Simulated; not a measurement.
# O2Sb4Ba4Mn4, PBE: a self-consistent calculation at fixed positions

Program: an electronic-structure code (development build), plane waves with its own PAW datasets. The cell matches entry 7221468 of the Crystallography Open Database, at 0.976 times its volume per atom.

## Input

Lengths are in Å, energies in eV and positions fractional. Keys for the starting density, mixing and convergence are left out.

```yaml
crystal:
  lattice:
    - [4.67193318, 0.0, 0.0]
    - [-2.33596659, 4.04601316, 0.0]
    - [0.0, 0.0, 19.87803416]
  atoms:
    - { symbol: O, position: [0.3333, 0.6667, 0.75] }
    - { symbol: O, position: [0.6666, 0.3333, 0.25] }
    - { symbol: Sb, position: [0.3333, 0.6667, 0.3873] }
    - { symbol: Sb, position: [0.6666, 0.3333, 0.8873] }
    - { symbol: Sb, position: [0.3333, 0.6667, 0.1127] }
    - { symbol: Sb, position: [0.6667, 0.3334, 0.6127] }
    - { symbol: Ba, position: [0.0, 0.0, 0.25] }
    - { symbol: Ba, position: [0.0, 0.0, 0.75] }
    - { symbol: Ba, position: [0.0, 0.0, 0.0] }
    - { symbol: Ba, position: [0.0, 0.0, 0.5] }
    - { symbol: Mn, position: [0.3333, 0.6667, 0.6495] }
    - { symbol: Mn, position: [0.6666, 0.3333, 0.1495] }
    - { symbol: Mn, position: [0.3333, 0.6667, 0.8505] }
    - { symbol: Mn, position: [0.6667, 0.3334, 0.3505] }
kpoints:
  mp_grid: { grid: [5, 5, 1], shift: [0.0, 0.0, 0.0] }
magnetization:
  spin_polarized: true
scf:
  occupations: { method: fermi_dirac }
hamiltonian:
  pseudopotentials: { kind: paw }
  xc: pbe
basis:
  ecutwfc: 420
```

## Result

- Free energy: -66475.4692 eV per cell, -4748.2478 eV per atom (its zero depends on the PAW datasets)
- Energy extrapolated to zero smearing: -66475.4139 eV per cell
- Valence electrons: 172
- k-points at the start of the run: 13
- Spin: collinear
- Total spin moment of the cell: about 0.0 μB

Electrons near each atom are the smooth valence density's integral over a sphere (radii in Å: O 0.95, Sb 1.40, Ba 1.40, Mn 1.40). The spheres may overlap, only waves up to 11 Å⁻¹ are summed, and the values aren't ionic charges. The spin moments are the program's own, from other spheres that don't overlap.

| Atom | Electrons | Spin moment, μB |
|---|---|---|
| O 1 | 5.66 | 0.00 |
| O 2 | 5.66 | 0.00 |
| Sb 3 | 13.24 | 0.00 |
| Sb 4 | 13.24 | 0.00 |
| Sb 5 | 13.24 | 0.00 |
| Sb 6 | 13.24 | 0.00 |
| Ba 7 | 7.41 | 0.00 |
| Ba 8 | 7.41 | 0.00 |
| Ba 9 | 7.37 | 0.00 |
| Ba 10 | 7.37 | 0.00 |
| Mn 11 | 14.18 | 3.49 |
| Mn 12 | 14.18 | 3.49 |
| Mn 13 | 14.18 | -3.49 |
| Mn 14 | 14.18 | -3.49 |

Long-wave Fourier components of the smooth valence density, as its integral over the cell times exp(-iG·r), in electrons:

| h k l | d, Å | Re | Im |
|---|---|---|---|
| 0 0 2 | 9.939 | -20.5 | 0.00 |
| 0 0 4 | 4.970 | -51.5 | 0.00 |
| 0 1 0 | 4.046 | -30.1 | 0.01 |
| 1 0 0 | 4.046 | -30.1 | -0.01 |
| 1 -1 0 | 4.046 | -30.1 | -0.02 |
| 0 1 1 | 3.965 | -17.5 | 0.00 |
| 0 1 -1 | 3.965 | 17.5 | -0.01 |
| 1 0 1 | 3.965 | 17.5 | 0.00 |
| 1 0 -1 | 3.965 | -17.5 | -0.01 |
| 1 -1 1 | 3.965 | -17.5 | -0.01 |
| 1 -1 -1 | 3.965 | 17.5 | 0.01 |
| 0 1 2 | 3.747 | 8.70 | 0.00 |
| 0 1 -2 | 3.747 | 8.71 | 0.00 |
| 1 0 2 | 3.747 | 8.71 | 0.00 |

This state isn't known to be the ground state.
